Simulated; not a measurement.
# K4Zr2, PBE: a self-consistent calculation at fixed positions

Program: an electronic-structure code (development build), plane waves with its own PAW datasets. The cell is a known structure type with other elements put in, at an estimated volume, with no exact symmetry. It was generated, and needn't be a real material.

## Input

Lengths are in Å, energies in eV and positions fractional. Keys for the starting density, mixing and convergence are left out.

```yaml
crystal:
  lattice:
    - [3.34579677, 5.8097965, -0.07371881]
    - [3.36586193, -5.82139233, 0.11228688]
    - [-0.04067125, 0.1133618, -7.02539913]
  atoms:
    - { symbol: K, position: [0.646933, 0.345749, 0.761225] }
    - { symbol: K, position: [0.347662, 0.662428, 0.249404] }
    - { symbol: Zr, position: [0.355843, 0.693413, 0.76238] }
    - { symbol: Zr, position: [0.672118, 0.3558, 0.243102] }
    - { symbol: K, position: [0.002633, 0.002074, 0.982257] }
    - { symbol: K, position: [0.989263, 0.017672, 0.489121] }
kpoints:
  mp_grid: { grid: [3, 3, 3], shift: [0.5, 0.0, 0.0] }
magnetization:
  spin_polarized: false
scf:
  occupations: { method: fermi_dirac, width: 0.125 }
hamiltonian:
  pseudopotentials: { kind: paw }
  xc: pbe
basis:
  ecutwfc: 420
```

## Result

- Free energy: -14510.4441 eV per cell, -2418.4073 eV per atom (its zero depends on the PAW datasets)
- Energy extrapolated to zero smearing: -14510.0466 eV per cell
- Valence electrons: 60
- k-points at the start of the run: 14
- Spin: not polarised

Electrons near each atom are the smooth valence density's integral over a sphere (radii in Å: K 1.40, Zr 1.40). The spheres may overlap, only waves up to 11 Å⁻¹ are summed, and the values aren't ionic charges.

| Atom | Electrons |
|---|---|
| K 1 | 7.87 |
| K 2 | 7.87 |
| Zr 3 | 9.76 |
| Zr 4 | 9.76 |
| K 5 | 7.84 |
| K 6 | 7.83 |

Long-wave Fourier components of the smooth valence density, as its integral over the cell times exp(-iG·r), in electrons:

| h k l | d, Å | Re | Im |
|---|---|---|---|
| 0 0 1 | 7.022 | 1.82 | 0.29 |
| 0 1 0 | 5.820 | -2.67 | 0.76 |
| 1 -1 0 | 5.813 | 0.41 | 0.46 |
| 1 0 0 | 5.804 | -4.50 | 1.16 |
| 1 -1 1 | 4.550 | -2.88 | -1.54 |
| 0 1 -1 | 4.540 | 2.60 | -1.65 |
| 1 0 1 | 4.487 | 2.33 | -1.48 |
| 1 0 -1 | 4.461 | -4.05 | 0.70 |
| 0 1 1 | 4.425 | -3.90 | 2.81 |
| 1 -1 -1 | 4.409 | 1.63 | -1.22 |
| 0 0 2 | 3.511 | -13.4 | 3.23 |
| 1 -2 0 | 3.361 | 34.2 | 5.22 |
| 1 1 0 | 3.356 | 34.6 | -3.64 |
| 2 -1 0 | 3.352 | 34.3 | 1.58 |

This state isn't known to be the ground state.
